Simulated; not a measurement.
# Se2Ni2, PBE +U: a self-consistent calculation at fixed positions

Program: an electronic-structure code (development build), plane waves with its own PAW datasets. The cell is a known structure type with other elements put in, at an estimated volume. It was generated, and needn't be a real material.

## Input

Lengths are in Å, energies in eV and positions fractional. Keys for the starting density, mixing and convergence are left out.

```yaml
crystal:
  lattice:
    - [3.71953709, 0.0, 0.0]
    - [0.0, 3.71953709, 0.0]
    - [0.0, 0.0, 5.42438266]
  atoms:
    - { symbol: Se, position: [0.0, 0.5, 0.2655], spin: 0.0 }
    - { symbol: Se, position: [0.5, 0.0, 0.7345], spin: 0.0 }
    - { symbol: Ni, position: [0.0, 0.0, 0.0], spin: 2.0 }
    - { symbol: Ni, position: [0.5, 0.5, 0.0], spin: 2.0 }
kpoints:
  mp_grid: { grid: [5, 5, 4], shift: [0.5, 0.5, 0.0] }
magnetization:
  spin_polarized: true
scf:
  occupations: { method: gaussian, width: 0.0136 }
hamiltonian:
  pseudopotentials: { kind: paw }
  xc: pbe
  hubbard:
    projectors: all-electron-ortho-atomic
    sites:
      - { species: Ni, l: d, u_eff: 2.01 }
      - { species: Se, l: p, u_eff: 0.0 }
    v: [{ species: [Ni, Se], l: [d, p], v: 1.36, r_cut: 2.823 }]
basis:
  ecutwfc: 420
```

## Result

- Free energy: -22617.3006 eV per cell, -5654.3251 eV per atom (its zero depends on the PAW datasets)
- Energy extrapolated to zero smearing: -22617.3005 eV per cell
- Valence electrons: 68
- k-points at the start of the run: 51 (the crystal's symmetry wasn't imposed)
- Spin: collinear
- Total spin moment of the cell: about 1.5 μB

Electrons near each atom are the smooth valence density's integral over a sphere (radii in Å: Se 1.40, Ni 1.38). The spheres may overlap, only waves up to 11 Å⁻¹ are summed, and the values aren't ionic charges. The spin moments are the program's own, from other spheres that don't overlap.

| Atom | Electrons | Spin moment, μB |
|---|---|---|
| Se 1 | 15.09 | 0.12 |
| Se 2 | 15.09 | 0.12 |
| Ni 3 | 17.92 | 0.49 |
| Ni 4 | 17.92 | 0.49 |

Long-wave Fourier components of the smooth valence density, as its integral over the cell times exp(-iG·r), in electrons:

| h k l | d, Å | Re | Im |
|---|---|---|---|
| 0 0 1 | 5.424 | 30.0 | 0.00 |
| 0 1 1 | 3.068 | 0.00 | 21.8 |
| 0 1 -1 | 3.068 | 0.00 | -21.8 |
| 1 0 1 | 3.068 | 0.00 | -21.8 |
| 1 0 -1 | 3.068 | 0.00 | 21.8 |
| 0 0 2 | 2.712 | 6.00 | 0.00 |
| 1 1 0 | 2.630 | 5.60 | 0.00 |
| 1 -1 0 | 2.630 | 5.59 | 0.00 |
| 1 1 1 | 2.367 | 25.6 | 0.00 |
| 1 1 -1 | 2.367 | 25.6 | 0.00 |
| 1 -1 1 | 2.367 | 25.6 | 0.00 |
| 1 -1 -1 | 2.367 | 25.6 | 0.00 |
| 0 1 2 | 2.192 | 0.00 | -3.22 |
| 0 1 -2 | 2.192 | 0.00 | 3.22 |

This state isn't known to be the ground state.
